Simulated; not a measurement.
# Cs2Pr2Cd2F6, LDA: a self-consistent calculation at fixed positions

Program: an electronic-structure code (development build), plane waves with its own PAW datasets. The cell is a known structure type with other elements put in, then strained and with its atoms displaced. It was generated, and needn't be a real material.

## Input

Lengths are in Å, energies in eV and positions fractional. Keys for the starting density, mixing and convergence are left out.

```yaml
crystal:
  lattice:
    - [4.004217, -0.017601, 0.000504]
    - [2.034233, -7.550312, 0.063362]
    - [-0.001318, 0.090492, -10.574242]
  atoms:
    - { symbol: Cs, position: [0.293587, 0.499747, 0.764442] }
    - { symbol: Cs, position: [0.710739, 0.480954, 0.238044] }
    - { symbol: Pr, position: [0.0609, 0.991285, 0.481884] }
    - { symbol: Pr, position: [0.038343, 0.022851, 0.992314] }
    - { symbol: Cd, position: [0.463744, 0.100035, 0.247353] }
    - { symbol: Cd, position: [0.546584, 0.938676, 0.744197] }
    - { symbol: F, position: [0.089348, 0.83051, 0.215575] }
    - { symbol: F, position: [0.940274, 0.135171, 0.740819] }
    - { symbol: F, position: [0.274579, 0.21909, 0.442965] }
    - { symbol: F, position: [0.624432, 0.775257, 0.948721] }
    - { symbol: F, position: [0.639293, 0.746669, 0.52978] }
    - { symbol: F, position: [0.373919, 0.236359, 0.054215] }
kpoints:
  mp_grid: { grid: [5, 3, 2], shift: [0.5, 0.0, 0.0] }
magnetization:
  spin_polarized: false
scf:
  occupations: { method: fermi_dirac }
  lower_state_search: "off"
hamiltonian:
  pseudopotentials: { kind: paw }
  xc: lda
basis:
  ecutwfc: 420
```

## Result

- Free energy: -45518.4213 eV per cell, -3793.2018 eV per atom (its zero depends on the PAW datasets)
- Energy extrapolated to zero smearing: -45517.7853 eV per cell
- Valence electrons: 126
- k-points at the start of the run: 16
- Spin: not polarised

Electrons near each atom are the smooth valence density's integral over a sphere (radii in Å: Cs 1.40, Pr 1.40, Cd 1.40, F 0.96). The spheres may overlap, only waves up to 11 Å⁻¹ are summed, and the values aren't ionic charges.

| Atom | Electrons |
|---|---|
| Cs 1 | 6.65 |
| Cs 2 | 6.67 |
| Pr 3 | 10.38 |
| Pr 4 | 10.32 |
| Cd 5 | 18.81 |
| Cd 6 | 18.74 |
| F 7 | 6.60 |
| F 8 | 6.62 |
| F 9 | 6.67 |
| F 10 | 6.61 |
| F 11 | 6.60 |
| F 12 | 6.65 |

Long-wave Fourier components of the smooth valence density, as its integral over the cell times exp(-iG·r), in electrons:

| h k l | d, Å | Re | Im |
|---|---|---|---|
| 0 0 1 | 10.573 | 1.89 | -1.96 |
| 0 1 0 | 7.540 | 50.5 | -4.72 |
| 0 1 -1 | 6.189 | 14.5 | -3.65 |
| 0 1 1 | 6.091 | -15.6 | 0.95 |
| 0 0 2 | 5.287 | -19.3 | -0.48 |
| 0 1 -2 | 4.364 | -7.61 | 4.08 |
| 0 1 2 | 4.295 | -6.67 | 4.72 |
| 1 1 0 | 3.878 | -22.5 | -4.39 |
| 1 0 0 | 3.862 | -20.6 | -5.90 |
| 0 2 0 | 3.770 | 11.1 | -6.82 |
| 1 1 -1 | 3.646 | -5.50 | 5.63 |
| 1 1 1 | 3.636 | 10.3 | 4.40 |
| 1 0 1 | 3.632 | -13.1 | 0.69 |
| 1 0 -1 | 3.623 | 8.79 | 0.93 |

This state isn't known to be the ground state.
